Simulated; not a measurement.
# Ni4Pr4, PBE: a self-consistent calculation at fixed positions

Program: an electronic-structure code (development build), plane waves with its own PAW datasets. The cell matches entry 1534001 of the Crystallography Open Database, at 1.038 times its volume per atom.

## Input

Lengths are in Å, energies in eV and positions fractional. Keys for the starting density, mixing and convergence are left out.

```yaml
crystal:
  lattice:
    - [1.93927049, 5.33733491, 0.0]
    - [3.87854099, -10.67466981, 0.0]
    - [0.0, 0.0, -4.42356373]
  atoms:
    - { symbol: Ni, position: [0.0724, 0.4638, 0.25] }
    - { symbol: Ni, position: [0.0724, 0.9638, 0.25] }
    - { symbol: Ni, position: [0.9276, 0.0362, 0.75] }
    - { symbol: Ni, position: [0.9276, 0.5362, 0.75] }
    - { symbol: Pr, position: [0.36178, 0.31911, 0.25] }
    - { symbol: Pr, position: [0.36178, 0.81911, 0.25] }
    - { symbol: Pr, position: [0.63822, 0.18089, 0.75] }
    - { symbol: Pr, position: [0.63822, 0.68089, 0.75] }
kpoints:
  mp_grid: { grid: [5, 3, 4], shift: [0.5, 0.0, 0.5] }
magnetization:
  spin_polarized: true
scf:
  occupations: { method: fermi_dirac }
hamiltonian:
  pseudopotentials: { kind: paw }
  xc: pbe
basis:
  ecutwfc: 420
```

## Result

- Free energy: -51099.6501 eV per cell, -6387.4563 eV per atom (its zero depends on the PAW datasets)
- Energy extrapolated to zero smearing: -51099.2332 eV per cell
- Valence electrons: 124
- k-points at the start of the run: 16
- Spin: collinear
- Total spin moment of the cell: about 9.2 μB

Electrons near each atom are the smooth valence density's integral over a sphere (radii in Å: Ni 1.38, Pr 1.40). The spheres may overlap, only waves up to 11 Å⁻¹ are summed, and the values aren't ionic charges. The spin moments are the program's own, from other spheres that don't overlap.

| Atom | Electrons | Spin moment, μB |
|---|---|---|
| Ni 1 | 17.52 | -0.14 |
| Ni 2 | 17.52 | -0.14 |
| Ni 3 | 17.52 | -0.14 |
| Ni 4 | 17.52 | -0.14 |
| Pr 5 | 10.47 | 2.13 |
| Pr 6 | 10.47 | 2.13 |
| Pr 7 | 10.47 | 2.13 |
| Pr 8 | 10.47 | 2.13 |

Long-wave Fourier components of the smooth valence density, as its integral over the cell times exp(-iG·r), in electrons:

| h k l | d, Å | Re | Im |
|---|---|---|---|
| 1 -2 0 | 5.337 | 33.9 | 0.00 |
| 1 0 0 | 3.645 | 34.8 | 0.00 |
| 0 2 0 | 3.645 | 34.8 | 0.00 |
| 1 -2 1 | 3.406 | -19.5 | 0.00 |
| 1 -2 -1 | 3.406 | 19.5 | 0.00 |
| 1 0 1 | 2.813 | -38.8 | 0.00 |
| 1 0 -1 | 2.813 | 38.8 | 0.00 |
| 0 2 1 | 2.813 | 38.8 | 0.00 |
| 0 2 -1 | 2.813 | -38.8 | 0.00 |
| 2 -4 0 | 2.669 | -30.6 | 0.00 |
| 2 -2 0 | 2.622 | 26.0 | 0.00 |
| 1 -4 0 | 2.622 | 26.0 | 0.00 |
| 2 -4 1 | 2.285 | -49.3 | 0.00 |
| 2 -4 -1 | 2.285 | 49.3 | 0.00 |

This state isn't known to be the ground state. An open f shell has many self-consistent states, and a run often ends in a higher one.
